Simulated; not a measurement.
# K2Rb6, PBE: a self-consistent calculation at fixed positions

Program: an electronic-structure code (development build), plane waves with its own PAW datasets. The cell is a known structure type with other elements put in, at an estimated volume. It was generated, and needn't be a real material.

## Input

Lengths are in Å, energies in eV and positions fractional. Keys for the starting density, mixing and convergence are left out.

```yaml
crystal:
  lattice:
    - [6.258954, 0.0, 0.0]
    - [-3.129477, 5.420418, 0.0]
    - [0.0, 0.0, 11.096923]
  atoms:
    - { symbol: K, position: [0.3333, 0.6667, 0.25] }
    - { symbol: K, position: [0.6666, 0.3333, 0.75] }
    - { symbol: Rb, position: [0.0, 0.0, 0.25] }
    - { symbol: Rb, position: [0.0, 0.0, 0.75] }
    - { symbol: Rb, position: [0.3333, 0.6667, 0.5833] }
    - { symbol: Rb, position: [0.6666, 0.3333, 0.0833] }
    - { symbol: Rb, position: [0.3333, 0.6667, 0.9167] }
    - { symbol: Rb, position: [0.6667, 0.3334, 0.4167] }
kpoints:
  mp_grid: { grid: [4, 4, 2], shift: [0.0, 0.0, 0.5] }
magnetization:
  spin_polarized: false
scf:
  occupations: { method: fermi_dirac }
  lower_state_search: "off"
hamiltonian:
  pseudopotentials: { kind: paw }
  xc: pbe
basis:
  ecutwfc: 420
```

## Result

- Free energy: -22675.4401 eV per cell, -2834.4300 eV per atom (its zero depends on the PAW datasets)
- Energy extrapolated to zero smearing: -22675.3316 eV per cell
- Valence electrons: 72
- k-points at the start of the run: 16
- Spin: not polarised

Electrons near each atom are the smooth valence density's integral over a sphere (radii in Å: K 1.40, Rb 1.40). The spheres may overlap, only waves up to 11 Å⁻¹ are summed, and the values aren't ionic charges.

| Atom | Electrons |
|---|---|
| K 1 | 7.88 |
| K 2 | 7.88 |
| Rb 3 | 7.48 |
| Rb 4 | 7.48 |
| Rb 5 | 7.48 |
| Rb 6 | 7.48 |
| Rb 7 | 7.48 |
| Rb 8 | 7.48 |

Long-wave Fourier components of the smooth valence density, as its integral over the cell times exp(-iG·r), in electrons:

| h k l | d, Å | Re | Im |
|---|---|---|---|
| 0 0 2 | 5.548 | -14.3 | 0.00 |
| 0 1 0 | 5.420 | -7.06 | 0.00 |
| 1 0 0 | 5.420 | -7.06 | 0.00 |
| 1 -1 0 | 5.420 | -7.07 | -0.01 |
| 0 1 1 | 4.870 | 0.89 | 0.00 |
| 0 1 -1 | 4.870 | -0.88 | 0.00 |
| 1 0 1 | 4.870 | -0.89 | 0.00 |
| 1 0 -1 | 4.870 | 0.88 | 0.00 |
| 1 -1 1 | 4.870 | 0.88 | 0.00 |
| 1 -1 -1 | 4.870 | -0.88 | 0.00 |
| 0 1 2 | 3.877 | -10.0 | 0.00 |
| 0 1 -2 | 3.877 | -10.0 | 0.00 |
| 1 0 2 | 3.877 | -10.0 | 0.00 |
| 1 0 -2 | 3.877 | -10.0 | 0.00 |

This state isn't known to be the ground state.
